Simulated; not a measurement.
# Ir2B2Ba, PBEsol: a self-consistent calculation at fixed positions

Program: an electronic-structure code (development build), plane waves with its own PAW datasets. The cell is strained, with displaced atoms. It was generated, and needn't be a real material.

## Input

Lengths are in Å, energies in eV and positions fractional. Keys for the starting density, mixing and convergence are left out.

```yaml
crystal:
  lattice:
    - [0.008849, 3.918949, -0.018388]
    - [3.89824, 0.008849, 0.023396]
    - [1.919634, 1.990552, -5.631379]
  atoms:
    - { symbol: Ir, position: [0.79107, 0.284386, 0.486941] }
    - { symbol: Ir, position: [0.251562, 0.701389, 0.488661] }
    - { symbol: B, position: [0.350013, 0.370299, 0.263802] }
    - { symbol: B, position: [0.630214, 0.621071, 0.772572] }
    - { symbol: Ba, position: [0.026361, 0.007576, 0.997321] }
kpoints:
  mp_grid: { grid: [5, 5, 3], shift: [0.0, 0.5, 0.5] }
magnetization:
  spin_polarized: false
scf:
  occupations: { method: fermi_dirac }
  lower_state_search: "off"
hamiltonian:
  pseudopotentials: { kind: paw }
  xc: pbesol
basis:
  ecutwfc: 420
```

## Result

- Free energy: -29764.7228 eV per cell, -5952.9446 eV per atom (its zero depends on the PAW datasets)
- Energy extrapolated to zero smearing: -29764.6753 eV per cell
- Valence electrons: 50
- k-points at the start of the run: 38
- Spin: not polarised

Electrons near each atom are the smooth valence density's integral over a sphere (radii in Å: Ir 1.40, B 1.15, Ba 1.40). The spheres may overlap, only waves up to 11 Å⁻¹ are summed, and the values aren't ionic charges.

| Atom | Electrons |
|---|---|
| Ir 1 | 16.06 |
| Ir 2 | 16.06 |
| B 3 | 2.70 |
| B 4 | 2.35 |
| Ba 5 | 7.47 |

Long-wave Fourier components of the smooth valence density, as its integral over the cell times exp(-iG·r), in electrons:

| h k l | d, Å | Re | Im |
|---|---|---|---|
| 0 0 1 | 5.633 | -21.6 | -2.13 |
| 1 0 1 | 3.712 | -0.82 | -0.41 |
| 0 1 0 | 3.698 | -3.78 | -0.57 |
| 1 0 0 | 3.691 | 5.40 | -1.33 |
| 0 1 1 | 3.670 | 8.13 | 0.80 |
| 0 0 2 | 2.817 | 18.9 | 3.51 |
| 1 1 1 | 2.770 | -11.8 | -0.41 |
| 1 -1 0 | 2.757 | -12.5 | 3.00 |
| 1 0 2 | 2.724 | 6.04 | -0.52 |
| 0 1 -1 | 2.721 | 8.95 | -0.13 |
| 1 0 -1 | 2.699 | 1.95 | 0.27 |
| 0 1 2 | 2.688 | -0.28 | -1.18 |
| 1 -1 1 | 2.491 | 18.2 | -1.90 |
| 1 1 0 | 2.488 | 16.8 | -1.80 |

This state isn't known to be the ground state.
